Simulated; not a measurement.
# Os2B4, a composed functional: a self-consistent calculation at fixed positions

Program: an electronic-structure code (development build), plane waves with its own PAW datasets. The cell is disordered. It was generated, and needn't be a real material.

## Input

Lengths are in Å, energies in eV and positions fractional. Keys for the starting density, mixing and convergence are left out.

```yaml
crystal:
  lattice:
    - [4.043131, 0.856509, 0.701101]
    - [0.928686, 4.01508, -0.714251]
    - [-0.317826, -0.339062, 3.634638]
  atoms:
    - { symbol: Os, position: [0.027283, 0.511746, 0.544896] }
    - { symbol: Os, position: [0.151906, 0.871855, 0.14432] }
    - { symbol: B, position: [0.626924, 0.227965, 0.508442] }
    - { symbol: B, position: [0.699764, 0.461999, 4.3e-05] }
    - { symbol: B, position: [0.46192, 0.716163, 0.571875] }
    - { symbol: B, position: [0.348965, 0.192141, 0.8854] }
kpoints:
  mp_grid: { grid: [5, 5, 5], shift: [0.0, 0.0, 0.5] }
magnetization:
  spin_polarized: false
scf:
  occupations: { method: fermi_dirac, width: 0.0377 }
  lower_state_search: "off"
hamiltonian:
  pseudopotentials: { kind: paw }
  xc: { exchange: { b88: 0.47, rpbe: 0.53 }, correlation: vwn5 }
basis:
  ecutwfc: 420
```

## Result

- Free energy: -23635.0379 eV per cell, -3939.1730 eV per atom (its zero depends on the PAW datasets)
- Energy extrapolated to zero smearing: -23635.0308 eV per cell
- Valence electrons: 44
- k-points at the start of the run: 63
- Spin: not polarised

Electrons near each atom are the smooth valence density's integral over a sphere (radii in Å: Os 1.40, B 1.15). The spheres may overlap, only waves up to 11 Å⁻¹ are summed, and the values aren't ionic charges.

| Atom | Electrons |
|---|---|
| Os 1 | 15.55 |
| Os 2 | 15.57 |
| B 3 | 3.16 |
| B 4 | 2.97 |
| B 5 | 3.44 |
| B 6 | 3.11 |

Long-wave Fourier components of the smooth valence density, as the integral over the cell of the density times exp(-iG·r), in electrons:

| h k l | d, Å | Re | Im |
|---|---|---|---|
| 1 0 0 | 3.803 | 12.6 | -9.87 |
| 0 1 0 | 3.653 | -4.46 | 6.55 |
| 0 0 1 | 3.456 | -3.86 | -3.34 |
| 1 1 0 | 3.448 | 1.20 | -0.21 |
| 0 1 -1 | 3.059 | 6.50 | 9.84 |
| 1 0 1 | 2.841 | -8.39 | -5.76 |
| 1 1 -1 | 2.626 | 12.0 | 5.47 |
| 1 0 -1 | 2.345 | 0.25 | -0.45 |
| 1 1 1 | 2.290 | 7.93 | -9.74 |
| 1 -1 0 | 2.214 | -7.40 | -6.36 |
| 1 -1 1 | 2.198 | 1.27 | -6.28 |
| 0 1 1 | 2.180 | 11.4 | -3.14 |
| 2 1 0 | 2.078 | -2.87 | -1.43 |
| 1 2 0 | 2.004 | 9.43 | 2.48 |

This state isn't known to be the ground state.
